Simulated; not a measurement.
# Lu4S8Ru2, a composed functional: a self-consistent calculation at fixed positions

Program: an electronic-structure code (development build), plane waves with its own PAW datasets. The cell is a known structure type with other elements put in, at an estimated volume. It was generated, and needn't be a real material.

## Input

Lengths are in Å, energies in eV and positions fractional. Keys for the starting density, mixing and convergence are left out.

```yaml
crystal:
  lattice:
    - [0.0, 5.47414, 5.47414]
    - [5.47414, 0.0, 5.47414]
    - [5.47414, 5.47414, 0.0]
  atoms:
    - { symbol: Lu, position: [0.625, 0.625, 0.625] }
    - { symbol: Lu, position: [0.125, 0.625, 0.625] }
    - { symbol: Lu, position: [0.625, 0.625, 0.125] }
    - { symbol: Lu, position: [0.625, 0.125, 0.625] }
    - { symbol: S, position: [0.374, 0.374, 0.374] }
    - { symbol: S, position: [0.372, 0.876, 0.876] }
    - { symbol: S, position: [0.374, 0.374, 0.878] }
    - { symbol: S, position: [0.876, 0.372, 0.876] }
    - { symbol: S, position: [0.878, 0.374, 0.374] }
    - { symbol: S, position: [0.876, 0.876, 0.876] }
    - { symbol: S, position: [0.374, 0.878, 0.374] }
    - { symbol: S, position: [0.876, 0.876, 0.372] }
    - { symbol: Ru, position: [0.0, 0.0, 0.0] }
    - { symbol: Ru, position: [0.25, 0.25, 0.25] }
kpoints:
  mp_grid: { grid: [3, 3, 3], shift: [0.0, 0.0, 0.0] }
magnetization:
  spin_polarized: false
scf:
  occupations: { method: fermi_dirac }
  lower_state_search: "off"
hamiltonian:
  pseudopotentials: { kind: paw }
  xc:
    exchange: { pbe: { weight: 1.0, kappa: 0.68, mu: 0.247 } }
    correlation: lyp
basis:
  ecutwfc: 420
```

## Result

- Free energy: -78070.6484 eV per cell, -5576.4749 eV per atom (its zero depends on the PAW datasets)
- Energy extrapolated to zero smearing: -78070.4752 eV per cell
- Valence electrons: 180
- k-points at the start of the run: 4
- Spin: not polarised

Electrons near each atom are the smooth valence density's integral over a sphere (radii in Å: Lu 1.40, S 1.32, Ru 1.40). The spheres may overlap, only waves up to 11 Å⁻¹ are summed, and the values aren't ionic charges.

| Atom | Electrons |
|---|---|
| Lu 1 | 22.83 |
| Lu 2 | 22.83 |
| Lu 3 | 22.83 |
| Lu 4 | 22.83 |
| S 5 | 5.45 |
| S 6 | 5.45 |
| S 7 | 5.45 |
| S 8 | 5.45 |
| S 9 | 5.45 |
| S 10 | 5.45 |
| S 11 | 5.45 |
| S 12 | 5.45 |
| Ru 13 | 15.09 |
| Ru 14 | 15.09 |

Long-wave Fourier components of the smooth valence density, as its integral over the cell times exp(-iG·r), in electrons:

| h k l | d, Å | Re | Im |
|---|---|---|---|
| 0 1 0 | 6.321 | -17.4 | 17.4 |
| 1 0 0 | 6.321 | -17.4 | 17.4 |
| 1 1 1 | 6.321 | -17.4 | -17.4 |
| 0 0 1 | 6.321 | -17.4 | 17.4 |
| 0 1 -1 | 3.871 | 23.0 | 0.00 |
| 1 0 -1 | 3.871 | 23.0 | 0.00 |
| 1 1 2 | 3.871 | 23.0 | 0.00 |
| 1 2 1 | 3.871 | 23.0 | 0.00 |
| 1 -1 0 | 3.871 | 23.0 | 0.00 |
| 2 1 1 | 3.871 | 23.0 | 0.00 |
| 0 2 1 | 3.301 | 36.0 | 36.0 |
| 1 2 2 | 3.301 | 36.0 | -36.0 |
| 2 0 1 | 3.301 | 36.0 | 36.0 |
| 2 1 2 | 3.301 | 36.0 | -36.0 |

This state isn't known to be the ground state.
